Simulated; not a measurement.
# CaPb3, a composed functional: a self-consistent calculation at fixed positions

Program: an electronic-structure code (development build), plane waves with its own PAW datasets. The cell is strained, with displaced atoms. It was generated, and needn't be a real material.

## Input

Lengths are in Å, energies in eV and positions fractional. Keys for the starting density, mixing and convergence are left out.

```yaml
crystal:
  lattice:
    - [4.797945, 0.062849, 0.139518]
    - [0.062849, 5.034903, 0.030125]
    - [0.139518, 0.030125, 4.707789]
  atoms:
    - { symbol: Ca, position: [0.022133, 0.016836, 0.0165] }
    - { symbol: Pb, position: [0.997901, 0.506669, 0.503393] }
    - { symbol: Pb, position: [0.510274, 0.001528, 0.478851] }
    - { symbol: Pb, position: [0.473373, 0.480759, 0.016899] }
kpoints:
  mp_grid: { grid: [4, 4, 4], shift: [0.0, 0.0, 0.5] }
magnetization:
  spin_polarized: false
scf:
  occupations: { method: fermi_dirac }
  lower_state_search: "off"
hamiltonian:
  pseudopotentials: { kind: paw }
  xc: { exchange: pbe, correlation: none }
basis:
  ecutwfc: 420
```

## Result

- Free energy: -37101.4189 eV per cell, -9275.3547 eV per atom (its zero depends on the PAW datasets)
- Energy extrapolated to zero smearing: -37101.3855 eV per cell
- Valence electrons: 52
- k-points at the start of the run: 32
- Spin: not polarised

Electrons near each atom are the smooth valence density's integral over a sphere (radii in Å: Ca 1.40, Pb 1.40). The spheres may overlap, only waves up to 11 Å⁻¹ are summed, and the values aren't ionic charges.

| Atom | Electrons |
|---|---|
| Ca 1 | 8.48 |
| Pb 2 | 12.08 |
| Pb 3 | 12.09 |
| Pb 4 | 12.09 |

Long-wave Fourier components of the smooth valence density, as its integral over the cell times exp(-iG·r), in electrons:

| h k l | d, Å | Re | Im |
|---|---|---|---|
| 0 1 0 | 5.033 | -3.10 | -1.78 |
| 1 0 0 | 4.791 | -3.00 | -1.99 |
| 0 0 1 | 4.702 | -3.07 | -3.06 |
| 1 1 0 | 3.514 | -2.96 | 1.81 |
| 1 0 1 | 3.458 | -2.57 | -1.39 |
| 0 1 1 | 3.455 | -2.48 | -3.03 |
| 1 -1 0 | 3.428 | -2.35 | 0.18 |
| 0 1 -1 | 3.417 | -2.07 | -0.89 |
| 1 0 -1 | 3.262 | -2.12 | -4.27 |
| 1 1 1 | 2.886 | 26.4 | -0.50 |
| 1 -1 1 | 2.816 | 26.1 | -0.37 |
| 1 1 -1 | 2.749 | 24.7 | 0.43 |
| 1 -1 -1 | 2.726 | 24.9 | 0.64 |
| 0 2 0 | 2.517 | 22.6 | -0.20 |

This state isn't known to be the ground state.
